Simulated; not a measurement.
# Nb6Pb2, PBE: a self-consistent calculation at fixed positions

Program: an electronic-structure code (development build), plane waves with its own PAW datasets. The cell matches entry 1522362 of the Crystallography Open Database, at 0.982 times its volume per atom.

## Input

Lengths are in Å, energies in eV and positions fractional. Keys for the starting density, mixing and convergence are left out.

```yaml
crystal:
  lattice:
    - [5.28677506, 0.0, 0.0]
    - [0.0, 5.28677506, 0.0]
    - [0.0, 0.0, 5.28677506]
  atoms:
    - { symbol: Nb, position: [0.25, 0.0, 0.5] }
    - { symbol: Nb, position: [0.5, 0.75, 0.0] }
    - { symbol: Nb, position: [0.75, 0.0, 0.5] }
    - { symbol: Nb, position: [0.5, 0.25, 0.0] }
    - { symbol: Nb, position: [0.0, 0.5, 0.75] }
    - { symbol: Nb, position: [0.0, 0.5, 0.25] }
    - { symbol: Pb, position: [0.0, 0.0, 0.0] }
    - { symbol: Pb, position: [0.5, 0.5, 0.5] }
kpoints:
  mp_grid: { grid: [4, 4, 4], shift: [0.5, 0.5, 0.5] }
magnetization:
  spin_polarized: false
scf:
  occupations: { method: fermi_dirac }
hamiltonian:
  pseudopotentials: { kind: paw }
  xc: pbe
basis:
  ecutwfc: 420
```

## Result

- Free energy: -51125.6339 eV per cell, -6390.7042 eV per atom (its zero depends on the PAW datasets)
- Energy extrapolated to zero smearing: -51125.4725 eV per cell
- Valence electrons: 106
- k-points at the start of the run: 4
- Spin: not polarised

Electrons near each atom are the smooth valence density's integral over a sphere (radii in Å: Nb 1.40, Pb 1.40). The spheres may overlap, only waves up to 11 Å⁻¹ are summed, and the values aren't ionic charges.

| Atom | Electrons |
|---|---|
| Nb 1 | 11.48 |
| Nb 2 | 11.48 |
| Nb 3 | 11.48 |
| Nb 4 | 11.48 |
| Nb 5 | 11.48 |
| Nb 6 | 11.48 |
| Pb 7 | 12.47 |
| Pb 8 | 12.47 |

Long-wave Fourier components of the smooth valence density, as its integral over the cell times exp(-iG·r), in electrons:

| h k l | d, Å | Re | Im |
|---|---|---|---|
| 0 1 1 | 3.738 | 1.41 | 0.00 |
| 0 1 -1 | 3.738 | 1.41 | 0.00 |
| 1 0 1 | 3.738 | 1.41 | 0.00 |
| 1 0 -1 | 3.738 | 1.41 | 0.00 |
| 1 1 0 | 3.738 | 1.41 | 0.00 |
| 1 -1 0 | 3.738 | 1.41 | 0.00 |
| 0 0 2 | 2.643 | 24.7 | 0.00 |
| 0 2 0 | 2.643 | 24.7 | 0.00 |
| 2 0 0 | 2.643 | 24.7 | 0.00 |
| 0 1 2 | 2.364 | 19.6 | 0.00 |
| 0 1 -2 | 2.364 | 19.6 | 0.00 |
| 0 2 1 | 2.364 | -19.6 | 0.00 |
| 0 2 -1 | 2.364 | -19.6 | 0.00 |
| 1 0 2 | 2.364 | -19.6 | 0.00 |

This state isn't known to be the ground state.
